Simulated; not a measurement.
# TeNi2O6, PBE: a self-consistent calculation at fixed positions

Program: an electronic-structure code (development build), plane waves with its own PAW datasets. The cell is a crystal's, with a point defect. It was generated, and needn't be a real material.

## Input

Lengths are in Å, energies in eV and positions fractional. Keys for the starting density, mixing and convergence are left out.

```yaml
crystal:
  lattice:
    - [2.508024, 4.549969, -0.003327]
    - [-2.436104, 4.508446, -0.071105]
    - [-2.399194, 1.450369, 4.721093]
  atoms:
    - { symbol: Te, position: [0.684483, 0.620927, 0.088078] }
    - { symbol: Ni, position: [0.522326, 0.031029, 0.515736] }
    - { symbol: Ni, position: [0.199775, 0.56085, 0.594686] }
    - { symbol: O, position: [0.896984, 0.503987, 0.847144] }
    - { symbol: O, position: [0.650071, 0.987385, 0.86749] }
    - { symbol: O, position: [0.231537, 0.781729, 0.819081] }
    - { symbol: O, position: [0.439956, 0.700227, 0.328016] }
    - { symbol: O, position: [0.850325, 0.108136, 0.360008] }
    - { symbol: O, position: [0.123517, 0.469061, 0.341629] }
kpoints:
  mp_grid: { grid: [4, 5, 4], shift: [0.5, 0.5, 0.0] }
magnetization:
  spin_polarized: false
scf:
  occupations: { method: fermi_dirac }
  lower_state_search: "off"
hamiltonian:
  pseudopotentials: { kind: paw }
  xc: pbe
basis:
  ecutwfc: 420
```

## Result

- Free energy: -22049.1565 eV per cell, -2449.9063 eV per atom (its zero depends on the PAW datasets)
- Energy extrapolated to zero smearing: -22049.0174 eV per cell
- Valence electrons: 88
- k-points at the start of the run: 40
- Spin: not polarised

Electrons near each atom are the smooth valence density's integral over a sphere (radii in Å: Te 1.40, Ni 1.38, O 0.95). The spheres may overlap, only waves up to 11 Å⁻¹ are summed, and the values aren't ionic charges.

| Atom | Electrons |
|---|---|
| Te 1 | 15.83 |
| Ni 2 | 17.79 |
| Ni 3 | 17.95 |
| O 4 | 5.74 |
| O 5 | 5.94 |
| O 6 | 5.38 |
| O 7 | 5.69 |
| O 8 | 5.57 |
| O 9 | 5.65 |

Long-wave Fourier components of the smooth valence density, as its integral over the cell times exp(-iG·r), in electrons:

| h k l | d, Å | Re | Im |
|---|---|---|---|
| 0 0 1 | 4.766 | -18.1 | 3.87 |
| 1 1 0 | 4.338 | -15.7 | 9.98 |
| 1 0 0 | 4.197 | -11.3 | -0.93 |
| 0 1 1 | 4.090 | -10.9 | 8.61 |
| 1 1 1 | 3.797 | -8.96 | -28.5 |
| 0 1 0 | 3.742 | -8.48 | 15.9 |
| 1 0 -1 | 3.702 | -4.20 | 16.4 |
| 1 1 -1 | 2.829 | 17.1 | -18.8 |
| 1 0 1 | 2.788 | 14.3 | 20.5 |
| 0 1 2 | 2.710 | 13.0 | 11.0 |
| 2 1 0 | 2.596 | 26.4 | -4.22 |
| 1 2 1 | 2.557 | 17.0 | -2.97 |
| 1 -1 -1 | 2.471 | 18.6 | -0.85 |
| 0 1 -1 | 2.417 | -3.39 | 5.06 |

This state isn't known to be the ground state.
